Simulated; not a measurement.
# ZnBr2SeO2Gd2, a composed functional: a self-consistent calculation at fixed positions

Program: an electronic-structure code (development build), plane waves with its own PAW datasets. The cell is a stack of two films. It was generated, and needn't be a real material.

## Input

Lengths are in Å, energies in eV and positions fractional. Keys for the starting density, mixing and convergence are left out.

```yaml
crystal:
  lattice:
    - [3.950819, -0.075377, -0.028275]
    - [-1.910129, -3.359474, -0.058298]
    - [-0.101832, 0.301236, 14.015685]
  atoms:
    - { symbol: Zn, position: [0.117393, 0.719244, 0.217041] }
    - { symbol: Br, position: [0.776706, 0.006282, 0.120275] }
    - { symbol: Br, position: [0.408439, 0.338809, 0.320398] }
    - { symbol: Se, position: [0.118692, 0.188926, 0.564874] }
    - { symbol: O, position: [0.800189, 0.538651, 0.848225] }
    - { symbol: O, position: [0.461665, 0.864711, 0.737334] }
    - { symbol: Gd, position: [0.825345, 0.548963, 0.695959], spin: 7.0 }
    - { symbol: Gd, position: [0.470202, 0.891914, 0.885072], spin: -7.0 }
kpoints:
  mp_grid: { grid: [5, 5, 2], shift: [0.5, 0.0, 0.5] }
magnetization:
  spin_polarized: true
scf:
  occupations: { method: gaussian, width: 0.109 }
hamiltonian:
  pseudopotentials: { kind: paw }
  xc: { exchange: pbe, correlation: vwn5 }
basis:
  ecutwfc: 420
```

## Result

- Free energy: -34480.6678 eV per cell, -4310.0835 eV per atom (its zero depends on the PAW datasets)
- Energy extrapolated to zero smearing: -34480.6525 eV per cell
- Valence electrons: 90
- k-points at the start of the run: 25
- Spin: collinear
- Total spin moment of the cell: about 0.0 μB

Electrons near each atom are the smooth valence density's integral over a sphere (radii in Å: Zn 1.40, Br 1.40, Se 1.40, O 0.95, Gd 1.40). The spheres may overlap, only waves up to 11 Å⁻¹ are summed, and the values aren't ionic charges. The spin moments are the program's own, from other spheres that don't overlap.

| Atom | Electrons | Spin moment, μB |
|---|---|---|
| Zn 1 | 11.03 | 0.00 |
| Br 2 | 6.16 | 0.00 |
| Br 3 | 6.07 | 0.00 |
| Se 4 | 14.98 | -0.15 |
| O 5 | 5.77 | 0.02 |
| O 6 | 5.79 | 0.00 |
| Gd 7 | 15.90 | 6.67 |
| Gd 8 | 16.00 | -6.47 |

Long-wave Fourier components of the smooth valence density, as its integral over the cell times exp(-iG·r), in electrons:

| h k l | d, Å | Re | Im |
|---|---|---|---|
| 0 0 1 | 14.005 | 0.07 | 22.8 |
| 0 0 2 | 7.003 | -21.2 | -6.37 |
| 0 0 3 | 4.668 | -8.88 | 18.7 |
| 0 0 4 | 3.501 | -7.09 | 3.58 |
| 1 0 0 | 3.470 | 3.50 | -0.69 |
| 1 0 -1 | 3.395 | -1.00 | 14.1 |
| 0 1 0 | 3.393 | 0.83 | 10.4 |
| 1 -1 0 | 3.358 | -9.36 | -6.28 |
| 1 0 1 | 3.342 | -26.7 | 0.38 |
| 0 1 -1 | 3.330 | 8.74 | 19.9 |
| 1 -1 1 | 3.273 | -16.7 | -2.53 |
| 0 1 1 | 3.266 | 3.53 | 15.0 |
| 1 -1 -1 | 3.258 | -20.7 | 6.59 |
| 1 0 -2 | 3.151 | 0.30 | 16.1 |

This state isn't known to be the ground state.
